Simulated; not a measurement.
# TbTe, PBE: a self-consistent calculation at fixed positions

Program: an electronic-structure code (development build), plane waves with its own PAW datasets. The cell matches entry 9008740 of the Crystallography Open Database, at 1.046 times its volume per atom.

## Input

Lengths are in Å, energies in eV and positions fractional. Keys for the starting density, mixing and convergence are left out.

```yaml
crystal:
  lattice:
    - [0.0, 3.096863, 3.096863]
    - [3.096863, 0.0, 3.096863]
    - [3.096863, 3.096863, 0.0]
  atoms:
    - { symbol: Tb, position: [0.0, 0.0, 0.0] }
    - { symbol: Te, position: [0.5, 0.5, 0.5] }
kpoints:
  mp_grid: { grid: [5, 5, 5], shift: [0.0, 0.0, 0.0] }
magnetization:
  spin_polarized: false
scf:
  occupations: { method: fermi_dirac }
  lower_state_search: "off"
hamiltonian:
  pseudopotentials: { kind: paw }
  xc: pbe
basis:
  ecutwfc: 420
```

## Result

- Free energy: -16921.9053 eV per cell, -8460.9527 eV per atom (its zero depends on the PAW datasets)
- Energy extrapolated to zero smearing: -16921.4825 eV per cell
- Valence electrons: 35
- k-points at the start of the run: 10
- Spin: not polarised

Electrons near each atom are the smooth valence density's integral over a sphere (radii in Å: Tb 1.40, Te 1.40). The spheres may overlap, only waves up to 11 Å⁻¹ are summed, and the values aren't ionic charges.

| Atom | Electrons |
|---|---|
| Tb 1 | 16.90 |
| Te 2 | 14.30 |

Long-wave Fourier components of the smooth valence density, as its integral over the cell times exp(-iG·r), in electrons:

| h k l | d, Å | Re | Im |
|---|---|---|---|
| 0 0 1 | 3.576 | 2.30 | 0.00 |
| 0 1 0 | 3.576 | 2.30 | 0.00 |
| 1 0 0 | 3.576 | 2.30 | 0.00 |
| 1 1 1 | 3.576 | 2.30 | 0.00 |
| 0 1 1 | 3.097 | 21.6 | 0.00 |
| 1 0 1 | 3.097 | 21.6 | 0.00 |
| 1 1 0 | 3.097 | 21.6 | 0.00 |
| 1 2 1 | 2.190 | 15.4 | 0.00 |
| 2 1 1 | 2.190 | 15.4 | 0.00 |
| 0 1 -1 | 2.190 | 15.4 | 0.00 |
| 1 0 -1 | 2.190 | 15.4 | 0.00 |
| 1 1 2 | 2.190 | 15.4 | 0.00 |
| 1 -1 0 | 2.190 | 15.4 | 0.00 |
| 0 1 2 | 1.867 | 1.70 | 0.00 |

This state isn't known to be the ground state.
